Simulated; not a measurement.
# Ti2N2Br2, a composed functional: a self-consistent calculation at fixed positions

Program: an electronic-structure code (development build), plane waves with its own PAW datasets. The cell is strained, with displaced atoms. It was generated, and needn't be a real material.

## Input

Lengths are in Å, energies in eV and positions fractional. Keys for the starting density, mixing and convergence are left out.

```yaml
crystal:
  lattice:
    - [3.893082, -0.015516, 0.014151]
    - [-0.013232, 3.387154, -0.084837]
    - [0.030025, -0.211067, 8.565774]
  atoms:
    - { symbol: Ti, position: [0.994762, 0.491271, 0.07908] }
    - { symbol: Ti, position: [0.49356, 0.970977, 0.920879] }
    - { symbol: "N", position: [0.004402, 0.984303, 0.949655] }
    - { symbol: "N", position: [0.492108, 0.497894, 0.048294] }
    - { symbol: Br, position: [0.989769, 0.992005, 0.333484] }
    - { symbol: Br, position: [0.505868, 0.500453, 0.676513] }
kpoints:
  mp_grid: { grid: [5, 5, 2], shift: [0.5, 0.0, 0.0] }
magnetization:
  spin_polarized: false
scf:
  occupations: { method: fermi_dirac }
  lower_state_search: "off"
hamiltonian:
  pseudopotentials: { kind: paw }
  xc:
    exchange: { pbe: { weight: 1.0, kappa: 0.891, mu: 0.2237 } }
    correlation: pbesol
basis:
  ecutwfc: 420
```

## Result

- Free energy: -11376.8333 eV per cell, -1896.1389 eV per atom (its zero depends on the PAW datasets)
- Energy extrapolated to zero smearing: -11376.8300 eV per cell
- Valence electrons: 48
- k-points at the start of the run: 26
- Spin: not polarised

Electrons near each atom are the smooth valence density's integral over a sphere (radii in Å: Ti 1.40, N 1.02, Br 1.40). The spheres may overlap, only waves up to 11 Å⁻¹ are summed, and the values aren't ionic charges.

| Atom | Electrons |
|---|---|
| Ti 1 | 11.57 |
| Ti 2 | 11.66 |
| N 3 | 5.04 |
| N 4 | 5.04 |
| Br 5 | 6.04 |
| Br 6 | 6.07 |

Long-wave Fourier components of the smooth valence density, as the integral over the cell of the density times exp(-iG·r), in electrons:

| h k l | d, Å | Re | Im |
|---|---|---|---|
| 0 0 1 | 8.558 | 22.5 | 0.24 |
| 0 0 2 | 4.279 | 11.6 | 0.43 |
| 1 0 0 | 3.893 | -0.01 | 0.02 |
| 1 0 1 | 3.553 | 0.13 | -12.3 |
| 1 0 -1 | 3.534 | -0.56 | 11.2 |
| 0 1 0 | 3.384 | -0.14 | 1.54 |
| 0 1 -1 | 3.202 | 0.55 | -2.59 |
| 0 1 1 | 3.095 | -1.13 | 4.76 |
| 1 0 2 | 2.889 | 0.56 | -3.92 |
| 1 0 -2 | 2.870 | -0.09 | 3.15 |
| 0 0 3 | 2.853 | 10.4 | -0.41 |
| 0 1 -2 | 2.721 | 1.75 | -18.0 |
| 0 1 2 | 2.592 | -1.44 | 18.1 |
| 1 -1 0 | 2.564 | -2.52 | 0.73 |

This state isn't known to be the ground state.
